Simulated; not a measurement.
# MoCl6K2, PBE: a self-consistent calculation at fixed positions

Program: an electronic-structure code (development build), plane waves with its own PAW datasets. The cell is a slab in vacuum. It was generated, and needn't be a real material.

## Input

Lengths are in Å, energies in eV and positions fractional. Keys for the starting density, mixing and convergence are left out.

```yaml
crystal:
  lattice:
    - [9.647436, 0.0, 0.0]
    - [0.042422, -6.837447, 0.0]
    - [0.0, 0.0, 15.218181]
  atoms:
    - { symbol: Mo, position: [0.386366, 0.381877, 0.188404] }
    - { symbol: Cl, position: [0.394675, 0.596183, 0.067934] }
    - { symbol: Cl, position: [0.594036, 0.385663, 0.174849] }
    - { symbol: Cl, position: [0.888413, 0.622565, 0.060665] }
    - { symbol: Cl, position: [0.158994, 0.390525, 0.171117] }
    - { symbol: Cl, position: [0.873257, 0.103901, 0.056895] }
    - { symbol: Cl, position: [0.382286, 0.179134, 0.072191] }
    - { symbol: K, position: [0.6352, 0.862732, 0.174317] }
    - { symbol: K, position: [0.129932, 0.868363, 0.175717] }
kpoints:
  mp_grid: { grid: [2, 3, 1], shift: [0.5, 0.0, 0.0] }
magnetization:
  spin_polarized: false
scf:
  occupations: { method: fermi_dirac }
  lower_state_search: "off"
hamiltonian:
  pseudopotentials: { kind: paw }
  xc: pbe
basis:
  ecutwfc: 420
```

## Result

- Free energy: -14513.1464 eV per cell, -1612.5718 eV per atom (its zero depends on the PAW datasets)
- Energy extrapolated to zero smearing: -14512.9883 eV per cell
- Valence electrons: 74
- k-points at the start of the run: 3
- Spin: not polarised

Electrons near each atom are the smooth valence density's integral over a sphere (radii in Å: Mo 1.40, Cl 1.28, K 1.40). The spheres may overlap, only waves up to 11 Å⁻¹ are summed, and the values aren't ionic charges.

| Atom | Electrons |
|---|---|
| Mo 1 | 13.22 |
| Cl 2 | 6.22 |
| Cl 3 | 6.50 |
| Cl 4 | 6.05 |
| Cl 5 | 6.29 |
| Cl 6 | 6.04 |
| Cl 7 | 6.28 |
| K 8 | 7.78 |
| K 9 | 7.78 |

Long-wave Fourier components of the smooth valence density, as its integral over the cell times exp(-iG·r), in electrons:

| h k l | d, Å | Re | Im |
|---|---|---|---|
| 0 0 1 | 15.218 | 45.0 | -50.5 |
| 1 0 0 | 9.647 | -11.5 | -9.43 |
| 1 0 1 | 8.148 | -13.6 | 7.87 |
| 1 0 -1 | 8.148 | 5.19 | -14.0 |
| 0 0 2 | 7.609 | -7.38 | -50.5 |
| 0 1 0 | 6.837 | -10.3 | -6.37 |
| 0 1 1 | 6.237 | -9.84 | 5.53 |
| 0 1 -1 | 6.237 | 0.39 | -11.1 |
| 1 0 2 | 5.974 | 0.88 | 15.9 |
| 1 0 -2 | 5.974 | 15.1 | -0.94 |
| 1 1 0 | 5.595 | 1.86 | 17.6 |
| 1 -1 0 | 5.562 | 17.5 | -0.15 |
| 1 1 1 | 5.251 | 14.7 | 7.36 |
| 1 1 -1 | 5.251 | -13.0 | 10.0 |

This state isn't known to be the ground state.
